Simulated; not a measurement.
# W2C2, PBE: a self-consistent calculation at fixed positions

Program: an electronic-structure code (development build), plane waves with its own PAW datasets. The cell matches entry 9007456 of the Crystallography Open Database, at 0.991 times its volume per atom.

## Input

Lengths are in Å, energies in eV and positions fractional. Keys for the starting density, mixing and convergence are left out.

```yaml
crystal:
  lattice:
    - [5.79598677, 0.0, 0.0]
    - [-1.44899669, 2.50973306, 0.0]
    - [0.0, 0.0, 2.82829796]
  atoms:
    - { symbol: W, position: [0.0, 0.0, 0.0], spin: 1.0 }
    - { symbol: W, position: [0.5, 0.0, 0.0], spin: 1.0 }
    - { symbol: C, position: [0.333335, 0.33333, 0.5], spin: 0.0 }
    - { symbol: C, position: [0.833335, 0.33333, 0.5], spin: 0.0 }
kpoints:
  mp_grid: { grid: [4, 7, 6], shift: [0.5, 0.0, 0.5] }
magnetization:
  spin_polarized: true
scf:
  occupations: { method: cold, width: 0.214 }
hamiltonian:
  pseudopotentials: { kind: paw }
  xc: pbe
basis:
  ecutwfc: 420
```

## Result

- Free energy: -21272.0884 eV per cell, -5318.0221 eV per atom (its zero depends on the PAW datasets)
- Energy extrapolated to zero smearing: -21272.0895 eV per cell
- Valence electrons: 36
- k-points at the start of the run: 42
- Spin: collinear, with every site's spin moment under 0.01 μB

Electrons near each atom are the smooth valence density's integral over a sphere (radii in Å: W 1.40, C 1.06). The spheres may overlap, only waves up to 11 Å⁻¹ are summed, and the values aren't ionic charges.

| Atom | Electrons |
|---|---|
| W 1 | 13.02 |
| W 2 | 13.02 |
| C 3 | 4.12 |
| C 4 | 4.12 |

Long-wave Fourier components of the smooth valence density, as its integral over the cell times exp(-iG·r), in electrons:

| h k l | d, Å | Re | Im |
|---|---|---|---|
| 0 0 1 | 2.828 | 9.18 | 0.00 |
| 2 0 0 | 2.510 | 9.66 | 3.24 |
| 0 1 0 | 2.510 | 9.66 | -3.24 |
| 2 -1 0 | 2.510 | 9.67 | -3.23 |
| 2 0 1 | 1.877 | 7.78 | -1.83 |
| 2 0 -1 | 1.877 | 7.78 | -1.83 |
| 0 1 1 | 1.877 | 7.78 | 1.83 |
| 0 1 -1 | 1.877 | 7.78 | 1.83 |
| 2 -1 1 | 1.877 | 7.78 | 1.83 |
| 2 -1 -1 | 1.877 | 7.78 | 1.83 |
| 2 1 0 | 1.449 | 4.07 | 0.00 |
| 4 -1 0 | 1.449 | 4.07 | 0.00 |
| 2 -2 0 | 1.449 | 4.06 | 0.00 |
| 0 0 2 | 1.414 | 3.66 | 0.00 |

This state isn't known to be the ground state.
